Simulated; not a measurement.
# O3TiLa, PBE +U: a self-consistent calculation at fixed positions

Program: an electronic-structure code (development build), plane waves with its own PAW datasets. The cell is strained, with displaced atoms. It was generated, and needn't be a real material.

## Input

Lengths are in Å, energies in eV and positions fractional. Keys for the starting density, mixing and convergence are left out.

```yaml
crystal:
  lattice:
    - [3.996978, 0.010335, -0.048457]
    - [0.010335, 3.832741, 0.050325]
    - [-0.048457, 0.050325, 3.944564]
  atoms:
    - { symbol: O, position: [0.525657, 0.508257, 0.976184] }
    - { symbol: O, position: [0.991164, 0.49317, 0.514226] }
    - { symbol: O, position: [0.488006, 0.000264, 0.495079] }
    - { symbol: Ti, position: [0.501119, 0.521143, 0.496381] }
    - { symbol: La, position: [0.0142, 0.011922, 0.001564] }
kpoints:
  mp_grid: { grid: [5, 5, 5], shift: [0.5, 0.5, 0.0] }
magnetization:
  spin_polarized: true
scf:
  occupations: { method: fermi_dirac }
hamiltonian:
  pseudopotentials: { kind: paw }
  xc: pbe
  hubbard:
    projectors: atomic
    sites: [{ species: Ti, l: d, u: 7.54, j: 0.5 }]
basis:
  ecutwfc: 420
```

## Result

- Free energy: -10452.8058 eV per cell, -2090.5612 eV per atom (its zero depends on the PAW datasets)
- Energy extrapolated to zero smearing: -10452.8022 eV per cell
- Valence electrons: 41
- k-points at the start of the run: 63
- Spin: collinear
- Total spin moment of the cell: about 1.0 μB

Electrons near each atom are the smooth valence density's integral over a sphere (radii in Å: O 0.95, Ti 1.40, La 1.40). The spheres may overlap, only waves up to 11 Å⁻¹ are summed, and the values aren't ionic charges. The spin moments are the program's own, from other spheres that don't overlap.

| Atom | Electrons | Spin moment, μB |
|---|---|---|
| O 1 | 5.77 | 0.00 |
| O 2 | 5.76 | 0.00 |
| O 3 | 5.82 | -0.02 |
| Ti 4 | 12.23 | 0.60 |
| La 5 | 8.12 | 0.04 |

Eigenvalues of the Hubbard occupation matrices (spin up; spin down):

- Ti 4 3d: 0.21 0.21 0.41 0.48 0.96; 0.15 0.20 0.20 0.40 0.46

Long-wave Fourier components of the smooth valence density, as the integral over the cell of the density times exp(-iG·r), in electrons:

| h k l | d, Å | Re | Im |
|---|---|---|---|
| 1 0 0 | 3.996 | -7.94 | 0.26 |
| 0 0 1 | 3.943 | -8.03 | 0.82 |
| 0 1 0 | 3.832 | -8.02 | 0.76 |
| 1 0 -1 | 2.842 | 6.44 | 0.41 |
| 0 1 1 | 2.784 | 6.06 | -1.82 |
| 1 1 0 | 2.774 | 5.83 | -3.20 |
| 1 0 1 | 2.773 | 5.92 | 0.43 |
| 1 -1 0 | 2.758 | 5.86 | -0.05 |
| 0 1 -1 | 2.713 | 5.68 | 0.30 |
| 1 -1 -1 | 2.299 | 7.34 | -1.01 |
| 1 1 1 | 2.271 | 7.27 | 0.47 |
| 1 1 -1 | 2.267 | 7.07 | 0.14 |
| 1 -1 1 | 2.223 | 7.11 | -0.62 |
| 2 0 0 | 1.998 | 15.1 | -0.47 |

This state isn't known to be the ground state.
